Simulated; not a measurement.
# CrO3Sr, r2SCAN +U with spin-orbit coupling: a self-consistent calculation at fixed positions

Program: an electronic-structure code (development build), plane waves with its own PAW datasets. The cell is a known structure type with other elements put in, at an estimated volume, with no exact symmetry. It was generated, and needn't be a real material.

## Input

Lengths are in Å, energies in eV and positions fractional. Keys for the starting density, mixing and convergence are left out.

```yaml
crystal:
  lattice:
    - [3.79339939, 0.0, 0.0]
    - [0.0, 3.79339939, 0.0]
    - [0.0, 0.0, 3.79339939]
  atoms:
    - { symbol: Cr, position: [0.0046964, 0.001855805, 0.003274991] }
    - { symbol: O, position: [0.49826657, 0.999898527, 0.024830289] }
    - { symbol: O, position: [0.006197782, 0.487391129, 0.991402733] }
    - { symbol: O, position: [0.98910564, 0.996188627, 0.493600251] }
    - { symbol: Sr, position: [0.509092293, 0.478907945, 0.491221894] }
kpoints:
  mp_grid: { grid: [5, 5, 5], shift: [0.5, 0.5, 0.5] }
magnetization:
  noncollinear: true
  spin_orbit: true
scf:
  occupations: { method: fermi_dirac }
hamiltonian:
  pseudopotentials: { kind: paw_fr }
  xc: r2scan
  hubbard:
    projectors: all-electron-ortho-atomic
    sites: [{ species: Cr, l: d, u_eff: 6.95 }]
basis:
  ecutwfc: 500
```

## Result

- Free energy: -8635.9976 eV per cell, -1727.1995 eV per atom (its zero depends on the PAW datasets)
- Energy extrapolated to zero smearing: -8635.9974 eV per cell
- Valence electrons: 42
- k-points at the start of the run: 63
- Spin: spinor wavefunctions, with every site's spin moment under 0.01 μB

Electrons near each atom are the smooth valence density's integral over a sphere (radii in Å: Cr 1.40, O 0.95, Sr 1.40). The spheres may overlap, only waves up to 11 Å⁻¹ are summed, and the values aren't ionic charges.

| Atom | Electrons |
|---|---|
| Cr 1 | 14.73 |
| O 2 | 5.81 |
| O 3 | 5.81 |
| O 4 | 5.81 |
| Sr 5 | 8.12 |

Eigenvalues of the Hubbard occupation matrices (spin and orbital together):

- Cr 1 3d: 0.21 0.21 0.22 0.22 0.34 0.34 0.35 0.35 0.98 0.98

Long-wave Fourier components of the smooth valence density, as the integral over the cell of the density times exp(-iG·r), in electrons:

| h k l | d, Å | Re | Im |
|---|---|---|---|
| 0 0 1 | 3.793 | 9.48 | -1.27 |
| 0 1 0 | 3.793 | 9.63 | -1.20 |
| 1 0 0 | 3.793 | 9.53 | 0.13 |
| 0 1 1 | 2.682 | 8.14 | -1.02 |
| 0 1 -1 | 2.682 | 8.21 | 1.00 |
| 1 0 1 | 2.682 | 8.28 | -0.22 |
| 1 0 -1 | 2.682 | 8.26 | -1.74 |
| 1 1 0 | 2.682 | 8.21 | 0.11 |
| 1 -1 0 | 2.682 | 8.18 | -0.26 |
| 1 1 1 | 2.190 | -5.96 | -1.12 |
| 1 1 -1 | 2.190 | -5.97 | -0.93 |
| 1 -1 1 | 2.190 | -5.97 | 0.54 |
| 1 -1 -1 | 2.190 | -5.87 | 0.72 |
| 0 0 2 | 1.897 | 16.4 | -0.37 |

A later search on this cell and these settings reached a lower state, so the state above isn't the ground state.
